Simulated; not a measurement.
# PrS, PBE: a self-consistent calculation at fixed positions

Program: an electronic-structure code (development build), plane waves with its own PAW datasets. The cell is a known structure type with other elements put in, then strained and with its atoms displaced. It was generated, and needn't be a real material.

## Input

Lengths are in Å, energies in eV and positions fractional. Keys for the starting density, mixing and convergence are left out.

```yaml
crystal:
  lattice:
    - [-0.009422, 2.952358, 2.952513]
    - [2.94257, -0.007986, 2.951077]
    - [2.942519, 2.950871, -0.007934]
  atoms:
    - { symbol: Pr, position: [0.943846, 0.013407, 0.981656] }
    - { symbol: S, position: [0.544008, 0.482186, 0.459447] }
kpoints:
  mp_grid: { grid: [5, 5, 5], shift: [0.0, 0.0, 0.0] }
magnetization:
  spin_polarized: false
scf:
  occupations: { method: fermi_dirac }
  lower_state_search: "off"
hamiltonian:
  pseudopotentials: { kind: paw }
  xc: pbe
basis:
  ecutwfc: 420
```

## Result

- Free energy: -7840.0170 eV per cell, -3920.0085 eV per atom (its zero depends on the PAW datasets)
- Energy extrapolated to zero smearing: -7839.7937 eV per cell
- Valence electrons: 19
- k-points at the start of the run: 63
- Spin: not polarised

Electrons near each atom are the smooth valence density's integral over a sphere (radii in Å: Pr 1.40, S 1.32). The spheres may overlap, only waves up to 11 Å⁻¹ are summed, and the values aren't ionic charges.

| Atom | Electrons |
|---|---|
| Pr 1 | 10.44 |
| S 2 | 5.41 |

Long-wave Fourier components of the smooth valence density, as its integral over the cell times exp(-iG·r), in electrons:

| h k l | d, Å | Re | Im |
|---|---|---|---|
| 1 0 0 | 3.414 | 3.11 | 3.21 |
| 0 1 0 | 3.412 | 3.38 | -0.93 |
| 0 0 1 | 3.412 | 3.44 | -0.06 |
| 1 1 1 | 3.400 | 2.90 | 2.20 |
| 1 1 0 | 2.956 | 7.84 | 1.03 |
| 1 0 1 | 2.956 | 7.48 | 2.42 |
| 0 1 1 | 2.947 | 7.86 | 1.09 |
| 0 1 -1 | 2.092 | 3.70 | -0.69 |
| 1 0 -1 | 2.090 | 3.56 | 0.15 |
| 1 -1 0 | 2.090 | 3.43 | 0.80 |
| 2 1 1 | 2.088 | 3.02 | 1.67 |
| 1 2 1 | 2.084 | 3.58 | 1.01 |
| 1 1 2 | 2.084 | 3.33 | 1.64 |
| 1 1 -1 | 1.784 | 1.32 | 0.39 |

This state isn't known to be the ground state.
